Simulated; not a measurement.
# Li2Zn2P2, a composed functional: a self-consistent calculation at fixed positions

Program: an electronic-structure code (development build), plane waves with its own PAW datasets. The cell is a known structure type with other elements put in, at an estimated volume, with no exact symmetry. It was generated, and needn't be a real material.

## Input

Lengths are in Å, energies in eV and positions fractional. Keys for the starting density, mixing and convergence are left out.

```yaml
crystal:
  lattice:
    - [-2.74587483, 5.39710158, 2.77335299]
    - [2.77435414, 0.03135415, 2.739125]
    - [2.84652585, 2.76928607, -0.04081856]
  atoms:
    - { symbol: Li, position: [0.389825, 0.131991, 0.710425] }
    - { symbol: Li, position: [0.884632, 0.631392, 0.760809] }
    - { symbol: Zn, position: [0.169612, 0.347787, 0.211973] }
    - { symbol: Zn, position: [0.616094, 0.851058, 0.23136] }
    - { symbol: P, position: [0.02188, 0.013187, 0.943528] }
    - { symbol: P, position: [0.512386, 0.525735, 0.020631] }
kpoints:
  mp_grid: { grid: [3, 5, 6], shift: [0.0, 0.5, 0.5] }
magnetization:
  spin_polarized: false
scf:
  occupations: { method: gaussian, width: 0.0147 }
  lower_state_search: "off"
hamiltonian:
  pseudopotentials: { kind: paw }
  xc: { exchange: { slater: 0.36, rpw86: 0.64 }, correlation: pbe }
basis:
  ecutwfc: 420
```

## Result

- Free energy: -8504.1878 eV per cell, -1417.3646 eV per atom (its zero depends on the PAW datasets)
- Energy extrapolated to zero smearing: -8504.1878 eV per cell
- Valence electrons: 40
- k-points at the start of the run: 45
- Spin: not polarised

Electrons near each atom are the smooth valence density's integral over a sphere (radii in Å: Li 1.40, Zn 1.40, P 1.39). The spheres may overlap, only waves up to 11 Å⁻¹ are summed, and the values aren't ionic charges.

| Atom | Electrons |
|---|---|
| Li 1 | 3.44 |
| Li 2 | 3.21 |
| Zn 3 | 11.64 |
| Zn 4 | 11.67 |
| P 5 | 4.73 |
| P 6 | 5.12 |

Long-wave Fourier components of the smooth valence density, as the integral over the cell of the density times exp(-iG·r), in electrons:

| h k l | d, Å | Re | Im |
|---|---|---|---|
| 1 0 0 | 6.343 | -2.87 | -2.47 |
| 0 1 1 | 3.374 | -1.02 | 0.64 |
| 1 0 1 | 3.341 | -1.04 | 2.65 |
| 0 1 0 | 3.317 | 0.14 | 0.05 |
| 0 0 1 | 3.257 | 6.98 | -12.9 |
| 1 1 1 | 3.195 | 0.05 | 12.5 |
| 2 0 0 | 3.172 | 0.97 | -13.0 |
| 1 -1 0 | 3.147 | 8.48 | 12.6 |
| 1 -1 -1 | 2.802 | -14.7 | 7.04 |
| 1 1 0 | 2.768 | -16.4 | -1.07 |
| 2 0 1 | 2.725 | -16.0 | 0.62 |
| 1 0 -1 | 2.594 | 2.00 | -3.43 |
| 2 1 1 | 2.517 | 2.83 | -2.22 |
| 2 -1 0 | 2.494 | 2.00 | -4.89 |

This state isn't known to be the ground state.
